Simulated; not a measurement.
# Nb2S2C, PBEsol: a self-consistent calculation at fixed positions

Program: an electronic-structure code (development build), plane waves with its own PAW datasets. The cell matches entry 1532142 of the Crystallography Open Database, at 0.997 times its volume per atom.

## Input

Lengths are in Å, energies in eV and positions fractional. Keys for the starting density, mixing and convergence are left out.

```yaml
crystal:
  lattice:
    - [3.26614318, 0.0, 0.0]
    - [-1.63307159, 2.82856592, 0.0]
    - [0.0, 0.0, 8.53953066]
  atoms:
    - { symbol: Nb, position: [0.3333, 0.6667, 0.141] }
    - { symbol: Nb, position: [0.6667, 0.3333, 0.859] }
    - { symbol: S, position: [0.3333, 0.6667, 0.667] }
    - { symbol: S, position: [0.6667, 0.3333, 0.333] }
    - { symbol: C, position: [0.0, 0.0, 0.0] }
kpoints:
  mp_grid: { grid: [6, 6, 2], shift: [0.0, 0.0, 0.0] }
magnetization:
  spin_polarized: false
scf:
  occupations: { method: gaussian, width: 0.0344 }
  lower_state_search: "off"
hamiltonian:
  pseudopotentials: { kind: paw }
  xc: pbesol
basis:
  ecutwfc: 420
```

## Result

- Free energy: -11012.2728 eV per cell, -2202.4546 eV per atom (its zero depends on the PAW datasets)
- Energy extrapolated to zero smearing: -11012.2721 eV per cell
- Valence electrons: 42
- k-points at the start of the run: 26
- Spin: not polarised

Electrons near each atom are the smooth valence density's integral over a sphere (radii in Å: Nb 1.40, S 1.32, C 1.06). The spheres may overlap, only waves up to 11 Å⁻¹ are summed, and the values aren't ionic charges.

| Atom | Electrons |
|---|---|
| Nb 1 | 11.59 |
| Nb 2 | 11.59 |
| S 3 | 5.37 |
| S 4 | 5.37 |
| C 5 | 3.95 |

Long-wave Fourier components of the smooth valence density, as its integral over the cell times exp(-iG·r), in electrons:

| h k l | d, Å | Re | Im |
|---|---|---|---|
| 0 0 1 | 8.540 | 13.3 | 0.00 |
| 0 0 2 | 4.270 | -4.53 | 0.00 |
| 0 0 3 | 2.846 | -4.24 | 0.00 |
| 0 1 0 | 2.829 | -6.43 | 0.00 |
| 1 0 0 | 2.829 | -6.43 | 0.00 |
| 1 -1 0 | 2.829 | -6.43 | 0.00 |
| 0 1 1 | 2.685 | 4.12 | 0.00 |
| 0 1 -1 | 2.685 | -5.37 | 0.00 |
| 1 0 1 | 2.685 | -5.37 | 0.00 |
| 1 0 -1 | 2.685 | 4.12 | 0.00 |
| 1 -1 1 | 2.685 | 4.11 | 0.00 |
| 1 -1 -1 | 2.685 | -5.37 | 0.00 |
| 0 1 2 | 2.358 | 14.0 | 0.00 |
| 0 1 -2 | 2.358 | -7.08 | 0.00 |

This state isn't known to be the ground state.
